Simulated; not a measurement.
# Pb2NIO4, r2SCAN: a self-consistent calculation at fixed positions

Program: an electronic-structure code (development build), plane waves with its own PAW datasets. The cell is a known structure type with other elements put in, then strained and with its atoms displaced. It was generated, and needn't be a real material.

## Input

Lengths are in Å, energies in eV and positions fractional. Keys for the starting density, mixing and convergence are left out.

```yaml
crystal:
  lattice:
    - [3.722083, 0.005547, -0.013492]
    - [0.005547, 3.719924, 0.015436]
    - [-0.033066, 0.03783, 8.897622]
  atoms:
    - { symbol: Pb, position: [0.532154, 0.559834, 0.730291] }
    - { symbol: Pb, position: [0.520963, 0.495293, 0.26924] }
    - { symbol: "N", position: [0.940865, 0.983364, 0.002963] }
    - { symbol: I, position: [0.970737, 0.988712, 0.482106] }
    - { symbol: O, position: [0.47563, 0.041616, 0.842283] }
    - { symbol: O, position: [0.013208, 0.550557, 0.870509] }
    - { symbol: O, position: [0.516686, 0.004042, 0.135198] }
    - { symbol: O, position: [0.976519, 0.528602, 0.141192] }
kpoints:
  mp_grid: { grid: [5, 5, 2], shift: [0.0, 0.5, 0.0] }
magnetization:
  spin_polarized: false
scf:
  occupations: { method: fermi_dirac }
  lower_state_search: "off"
hamiltonian:
  pseudopotentials: { kind: paw }
  xc: r2scan
basis:
  ecutwfc: 500
```

## Result

- Free energy: -34013.3617 eV per cell, -4251.6702 eV per atom (its zero depends on the PAW datasets)
- Energy extrapolated to zero smearing: -34013.3123 eV per cell
- Valence electrons: 74
- k-points at the start of the run: 26
- Spin: not polarised

Electrons near each atom are the smooth valence density's integral over a sphere (radii in Å: Pb 1.40, N 1.02, I 1.40, O 0.95). The spheres may overlap, only waves up to 11 Å⁻¹ are summed, and the values aren't ionic charges.

| Atom | Electrons |
|---|---|
| Pb 1 | 12.15 |
| Pb 2 | 12.16 |
| N 3 | 3.95 |
| I 4 | 15.15 |
| O 5 | 5.55 |
| O 6 | 5.47 |
| O 7 | 5.50 |
| O 8 | 5.53 |

Long-wave Fourier components of the smooth valence density, as its integral over the cell times exp(-iG·r), in electrons:

| h k l | d, Å | Re | Im |
|---|---|---|---|
| 0 0 1 | 8.897 | 0.62 | -1.64 |
| 0 0 2 | 4.449 | -6.95 | 2.44 |
| 1 0 0 | 3.722 | -2.72 | 6.45 |
| 0 1 0 | 3.720 | -1.77 | 5.19 |
| 1 0 -1 | 3.443 | -6.64 | 0.67 |
| 0 1 1 | 3.442 | -8.77 | -0.15 |
| 1 0 1 | 3.425 | -3.68 | -2.95 |
| 0 1 -1 | 3.422 | -3.40 | -0.02 |
| 0 0 3 | 2.966 | -16.2 | -4.38 |
| 0 1 2 | 2.865 | 25.4 | 0.40 |
| 1 0 -2 | 2.865 | 24.9 | -1.96 |
| 1 0 2 | 2.844 | 28.3 | 3.00 |
| 0 1 -2 | 2.842 | 23.4 | -2.82 |
| 1 1 0 | 2.635 | 7.21 | 1.91 |

This state isn't known to be the ground state.
